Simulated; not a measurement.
# Sc2Au2Ge2, r2SCAN: a self-consistent calculation at fixed positions

Program: an electronic-structure code (development build), plane waves with its own PAW datasets. The cell is a known structure type with other elements put in, then strained and with its atoms displaced. It was generated, and needn't be a real material.

## Input

Lengths are in Å, energies in eV and positions fractional. Keys for the starting density, mixing and convergence are left out.

```yaml
crystal:
  lattice:
    - [4.29653, -5.9e-05, 0.002623]
    - [-2.148316, 3.721279, -0.001069]
    - [0.004237, 0.000452, 6.940367]
  atoms:
    - { symbol: Sc, position: [0.961497, 0.996135, 0.50714] }
    - { symbol: Au, position: [0.648711, 0.330592, 0.223449] }
    - { symbol: Au, position: [0.633112, 0.272131, 0.770695] }
    - { symbol: Sc, position: [0.012868, 0.011751, 0.011167] }
    - { symbol: Ge, position: [0.323677, 0.632279, 0.306963] }
    - { symbol: Ge, position: [0.365308, 0.675178, 0.689537] }
kpoints:
  mp_grid: { grid: [5, 5, 3], shift: [0.0, 0.0, 0.5] }
magnetization:
  spin_polarized: false
scf:
  occupations: { method: fermi_dirac, width: 0.0415 }
  lower_state_search: "off"
hamiltonian:
  pseudopotentials: { kind: paw }
  xc: r2scan
basis:
  ecutwfc: 500
```

## Result

- Free energy: -39217.7513 eV per cell, -6536.2919 eV per atom (its zero depends on the PAW datasets)
- Energy extrapolated to zero smearing: -39217.7460 eV per cell
- Valence electrons: 88
- k-points at the start of the run: 38
- Spin: not polarised

Electrons near each atom are the smooth valence density's integral over a sphere (radii in Å: Sc 1.40, Au 1.40, Ge 1.40). The spheres may overlap, only waves up to 11 Å⁻¹ are summed, and the values aren't ionic charges.

| Atom | Electrons |
|---|---|
| Sc 1 | 9.61 |
| Au 2 | 18.12 |
| Au 3 | 18.11 |
| Sc 4 | 9.41 |
| Ge 5 | 13.31 |
| Ge 6 | 13.42 |

Long-wave Fourier components of the smooth valence density, as the integral over the cell of the density times exp(-iG·r), in electrons:

| h k l | d, Å | Re | Im |
|---|---|---|---|
| 0 0 1 | 6.940 | -4.22 | -0.25 |
| 0 1 0 | 3.721 | -6.04 | -8.47 |
| 1 -1 0 | 3.721 | -7.85 | -1.38 |
| 1 0 0 | 3.721 | -14.9 | 4.74 |
| 0 0 2 | 3.470 | -26.6 | -2.92 |
| 1 0 1 | 3.281 | 1.03 | 3.58 |
| 1 -1 1 | 3.281 | -0.89 | -14.7 |
| 0 1 1 | 3.280 | 2.91 | -3.86 |
| 0 1 -1 | 3.279 | 2.72 | -16.4 |
| 1 -1 -1 | 3.278 | 2.57 | -8.49 |
| 1 0 -1 | 3.278 | 2.71 | 9.92 |
| 1 0 2 | 2.539 | 30.9 | -2.57 |
| 1 -1 2 | 2.539 | 24.5 | 3.48 |
| 0 1 2 | 2.538 | 24.5 | 5.63 |

This state isn't known to be the ground state.
